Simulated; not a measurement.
# S4GeHgCu2, r2SCAN: a self-consistent calculation at fixed positions

Program: an electronic-structure code (development build), plane waves with its own PAW datasets. The cell is strained, with displaced atoms. It was generated, and needn't be a real material.

## Input

Lengths are in Å, energies in eV and positions fractional. Keys for the starting density, mixing and convergence are left out.

```yaml
crystal:
  lattice:
    - [0.013026, 5.547075, 0.157097]
    - [5.624993, 0.013026, -0.062678]
    - [2.879219, 2.629142, -5.157703]
  atoms:
    - { symbol: S, position: [0.394047, 0.402528, 0.745417] }
    - { symbol: S, position: [0.597679, 0.146592, 0.276388] }
    - { symbol: S, position: [0.859278, 0.86685, 0.735289] }
    - { symbol: S, position: [0.152041, 0.59344, 0.264197] }
    - { symbol: Ge, position: [0.48838, 0.493579, 0.997581] }
    - { symbol: Hg, position: [0.001061, 0.014746, 0.994186] }
    - { symbol: Cu, position: [0.744048, 0.248461, 0.496508] }
    - { symbol: Cu, position: [0.256003, 0.724416, 0.513701] }
kpoints:
  mp_grid: { grid: [4, 4, 4], shift: [0.0, 0.5, 0.5] }
magnetization:
  spin_polarized: true
scf:
  occupations: { method: fermi_dirac }
hamiltonian:
  pseudopotentials: { kind: paw }
  xc: r2scan
basis:
  ecutwfc: 500
```

## Result

- Free energy: -35019.0405 eV per cell, -4377.3801 eV per atom (its zero depends on the PAW datasets)
- Energy extrapolated to zero smearing: -35019.0391 eV per cell
- Valence electrons: 96
- k-points at the start of the run: 32
- Spin: collinear, with every site's spin moment under 0.01 μB

Electrons near each atom are the smooth valence density's integral over a sphere (radii in Å: S 1.32, Ge 1.40, Hg 1.40, Cu 1.40). The spheres may overlap, only waves up to 11 Å⁻¹ are summed, and the values aren't ionic charges.

| Atom | Electrons |
|---|---|
| S 1 | 5.62 |
| S 2 | 5.48 |
| S 3 | 5.39 |
| S 4 | 5.42 |
| Ge 5 | 13.26 |
| Hg 6 | 18.58 |
| Cu 7 | 18.75 |
| Cu 8 | 18.72 |

Long-wave Fourier components of the smooth valence density, as the integral over the cell of the density times exp(-iG·r), in electrons:

| h k l | d, Å | Re | Im |
|---|---|---|---|
| 0 0 1 | 5.197 | -7.29 | 1.92 |
| 1 0 0 | 5.010 | 1.76 | -1.33 |
| 0 1 1 | 4.995 | 3.39 | -1.01 |
| 0 1 0 | 4.900 | 0.44 | -2.52 |
| 1 0 1 | 4.777 | 6.26 | -0.61 |
| 1 1 1 | 3.958 | -6.34 | -1.90 |
| 1 -1 0 | 3.936 | -5.82 | 4.98 |
| 1 -1 -1 | 3.227 | 53.5 | -12.1 |
| 1 1 0 | 3.187 | 52.9 | 13.8 |
| 1 1 2 | 3.112 | 51.1 | -9.05 |
| 1 -1 1 | 3.055 | 51.2 | 8.99 |
| 1 0 -1 | 3.017 | 3.70 | -1.51 |
| 0 1 2 | 2.981 | 5.70 | -0.84 |
| 0 1 -1 | 2.920 | 7.29 | -1.50 |

This state isn't known to be the ground state.
